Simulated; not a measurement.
# MgTl, a composed functional: a self-consistent calculation at fixed positions

Program: an electronic-structure code (development build), plane waves with its own PAW datasets. The cell matches entry 1523145 of the Crystallography Open Database, at 0.994 times its volume per atom.

## Input

Lengths are in Å, energies in eV and positions fractional. Keys for the starting density, mixing and convergence are left out.

```yaml
crystal:
  lattice:
    - [3.627314, 0.0, 0.0]
    - [0.0, 3.627314, 0.0]
    - [0.0, 0.0, 3.627314]
  atoms:
    - { symbol: Mg, position: [0.0, 0.0, 0.0] }
    - { symbol: Tl, position: [0.5, 0.5, 0.5] }
kpoints:
  mp_grid: { grid: [3, 3, 3], shift: [0, 0, 0] }
magnetization:
  spin_polarized: false
scf:
  occupations: { method: cold, width: 0.1303 }
hamiltonian:
  pseudopotentials: { kind: paw }
  xc:
    exchange: pbe
    correlation: pbe
    exx: { coeff: 0.499, omega: 0.231 }
basis:
  ecutwfc: 420
```

## Result

The hybrid ran on the mesh above. Its free energy and density were then corrected to a 5×5×5 mesh, by adding the change that a PBE run showed between the two meshes.

- Free energy: -13375.6002 eV per cell, -6687.8001 eV per atom (its zero depends on the PAW datasets)
- Valence electrons: 23
- k-points at the start of the run: 4
- Spin: not polarised

Electrons near each atom are the smooth valence density's integral over a sphere (radii in Å: Mg 1.40, Tl 1.40). The spheres may overlap, only waves up to 11 Å⁻¹ are summed, and the values aren't ionic charges.

| Atom | Electrons |
|---|---|
| Mg 1 | 8.79 |
| Tl 2 | 11.39 |

Long-wave Fourier components of the smooth valence density, as its integral over the cell times exp(-iG·r), in electrons:

| h k l | d, Å | Re | Im |
|---|---|---|---|
| 0 0 1 | 3.627 | -0.69 | 0.00 |
| 0 1 0 | 3.627 | -0.69 | 0.00 |
| 1 0 0 | 3.627 | -0.69 | 0.00 |
| 0 1 1 | 2.565 | 12.2 | 0.00 |
| 0 1 -1 | 2.565 | 12.2 | 0.00 |
| 1 0 1 | 2.565 | 12.2 | 0.00 |
| 1 0 -1 | 2.565 | 12.2 | 0.00 |
| 1 1 0 | 2.565 | 12.2 | 0.00 |
| 1 -1 0 | 2.565 | 12.2 | 0.00 |
| 1 1 1 | 2.094 | 1.79 | 0.00 |
| 1 1 -1 | 2.094 | 1.79 | 0.00 |
| 1 -1 1 | 2.094 | 1.79 | 0.00 |
| 1 -1 -1 | 2.094 | 1.79 | 0.00 |
| 0 0 2 | 1.814 | 8.54 | 0.00 |

This state isn't known to be the ground state.
